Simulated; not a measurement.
# W2Cl8Se2, PBE: a self-consistent calculation at fixed positions

Program: an electronic-structure code (development build), plane waves with its own PAW datasets. The cell is a known structure type with other elements put in, at an estimated volume. It was generated, and needn't be a real material.

## Input

Lengths are in Å, energies in eV and positions fractional. Keys for the starting density, mixing and convergence are left out.

```yaml
crystal:
  lattice:
    - [8.430556, 0.0, 0.0]
    - [-2.247653, 5.782824, 0.0]
    - [-1.741483, -0.143945, 6.830614]
  atoms:
    - { symbol: W, position: [0.7827, 0.1353, 0.2467] }
    - { symbol: W, position: [0.2173, 0.8647, 0.7533] }
    - { symbol: Cl, position: [0.5299, 0.0807, 0.2646] }
    - { symbol: Cl, position: [0.4701, 0.9193, 0.7354] }
    - { symbol: Cl, position: [0.0823, 0.1162, 0.3475] }
    - { symbol: Cl, position: [0.9177, 0.8838, 0.6525] }
    - { symbol: Se, position: [0.7067, 0.3079, 0.9685] }
    - { symbol: Se, position: [0.2933, 0.6921, 0.0315] }
    - { symbol: Cl, position: [0.7135, 0.4502, 0.4478] }
    - { symbol: Cl, position: [0.2865, 0.5498, 0.5522] }
    - { symbol: Cl, position: [0.8963, 0.7507, 0.1564] }
    - { symbol: Cl, position: [0.1037, 0.2493, 0.8436] }
kpoints:
  mp_grid: { grid: [3, 3, 3], shift: [0.0, 0.5, 0.0] }
magnetization:
  spin_polarized: false
scf:
  occupations: { method: fermi_dirac }
  lower_state_search: "off"
hamiltonian:
  pseudopotentials: { kind: paw }
  xc: pbe
basis:
  ecutwfc: 420
```

## Result

- Free energy: -40339.7306 eV per cell, -3361.6442 eV per atom (its zero depends on the PAW datasets)
- Energy extrapolated to zero smearing: -40339.6088 eV per cell
- Valence electrons: 116
- k-points at the start of the run: 14
- Spin: not polarised

Electrons near each atom are the smooth valence density's integral over a sphere (radii in Å: W 1.40, Cl 1.28, Se 1.40). The spheres may overlap, only waves up to 11 Å⁻¹ are summed, and the values aren't ionic charges.

| Atom | Electrons |
|---|---|
| W 1 | 12.53 |
| W 2 | 12.53 |
| Cl 3 | 6.48 |
| Cl 4 | 6.48 |
| Cl 5 | 6.18 |
| Cl 6 | 6.18 |
| Se 7 | 15.07 |
| Se 8 | 15.07 |
| Cl 9 | 6.12 |
| Cl 10 | 6.12 |
| Cl 11 | 6.10 |
| Cl 12 | 6.10 |

Long-wave Fourier components of the smooth valence density, as the integral over the cell of the density times exp(-iG·r), in electrons:

| h k l | d, Å | Re | Im |
|---|---|---|---|
| 1 0 0 | 7.632 | 2.93 | 0.00 |
| 0 0 1 | 6.831 | 16.4 | 0.00 |
| 1 0 -1 | 5.826 | -28.3 | 0.00 |
| 0 1 0 | 5.782 | 12.3 | 0.00 |
| 1 -1 0 | 5.688 | -29.8 | 0.00 |
| 1 -1 -1 | 4.753 | -29.8 | 0.00 |
| 1 0 1 | 4.577 | 17.0 | 0.00 |
| 0 1 -1 | 4.460 | 8.59 | 0.00 |
| 0 1 1 | 4.368 | -17.4 | 0.00 |
| 1 -1 1 | 4.068 | -13.6 | 0.00 |
| 1 1 0 | 3.976 | 36.2 | 0.00 |
| 2 -1 0 | 3.885 | 39.3 | 0.00 |
| 2 0 0 | 3.816 | -30.4 | 0.00 |
| 2 -1 -1 | 3.767 | 16.6 | 0.00 |

This state isn't known to be the ground state.
